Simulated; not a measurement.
# Ag2Ho2, PBE: a self-consistent calculation at fixed positions

Program: an electronic-structure code (development build), plane waves with its own PAW datasets. The cell matches entry 1509377 of the Crystallography Open Database, at 1.032 times its volume per atom.

## Input

Lengths are in Å, energies in eV and positions fractional. Keys for the starting density, mixing and convergence are left out.

```yaml
crystal:
  lattice:
    - [7.27571891, 0.0, 0.0]
    - [0.0, 3.63785945, 0.0]
    - [0.0, 0.0, 3.63785945]
  atoms:
    - { symbol: Ag, position: [0.0, 0.0, 0.0] }
    - { symbol: Ag, position: [0.5, 0.0, 0.0] }
    - { symbol: Ho, position: [0.25, 0.5, 0.5], spin: 4.0 }
    - { symbol: Ho, position: [0.75, 0.5, 0.5], spin: -4.0 }
kpoints:
  mp_grid: { grid: [3, 5, 5], shift: [0.5, 0.0, 0.0] }
magnetization:
  spin_polarized: true
scf:
  occupations: { method: fermi_dirac }
hamiltonian:
  pseudopotentials: { kind: paw }
  xc: pbe
basis:
  ecutwfc: 420
```

## Result

- Free energy: -37821.2351 eV per cell, -9455.3088 eV per atom (its zero depends on the PAW datasets)
- Energy extrapolated to zero smearing: -37821.1086 eV per cell
- Valence electrons: 80
- k-points at the start of the run: 38 (the crystal's symmetry wasn't imposed)
- Spin: collinear
- Total spin moment of the cell: about 0.0 μB

Electrons near each atom are the smooth valence density's integral over a sphere (radii in Å: Ag 1.40, Ho 1.40). The spheres may overlap, only waves up to 11 Å⁻¹ are summed, and the values aren't ionic charges. The spin moments are the program's own, from other spheres that don't overlap.

| Atom | Electrons | Spin moment, μB |
|---|---|---|
| Ag 1 | 18.13 | 0.00 |
| Ag 2 | 18.13 | 0.00 |
| Ho 3 | 18.83 | 3.54 |
| Ho 4 | 18.83 | -3.54 |

Long-wave Fourier components of the smooth valence density, as its integral over the cell times exp(-iG·r), in electrons:

| h k l | d, Å | Re | Im |
|---|---|---|---|
| 2 0 0 | 3.638 | -1.74 | 0.00 |
| 0 0 1 | 3.638 | -1.75 | 0.00 |
| 0 1 0 | 3.638 | -1.75 | 0.00 |
| 2 0 1 | 2.572 | 46.2 | 0.00 |
| 2 0 -1 | 2.572 | 46.2 | 0.00 |
| 2 1 0 | 2.572 | 46.2 | 0.00 |
| 2 -1 0 | 2.572 | 46.2 | 0.00 |
| 0 1 1 | 2.572 | 46.2 | 0.00 |
| 0 1 -1 | 2.572 | 46.2 | 0.00 |
| 2 1 1 | 2.100 | -2.36 | 0.00 |
| 2 1 -1 | 2.100 | -2.36 | 0.00 |
| 2 -1 1 | 2.100 | -2.36 | 0.00 |
| 2 -1 -1 | 2.100 | -2.37 | 0.00 |
| 4 0 0 | 1.819 | 31.0 | 0.00 |

This state isn't known to be the ground state. An open f shell has many self-consistent states, and a run often ends in a higher one.
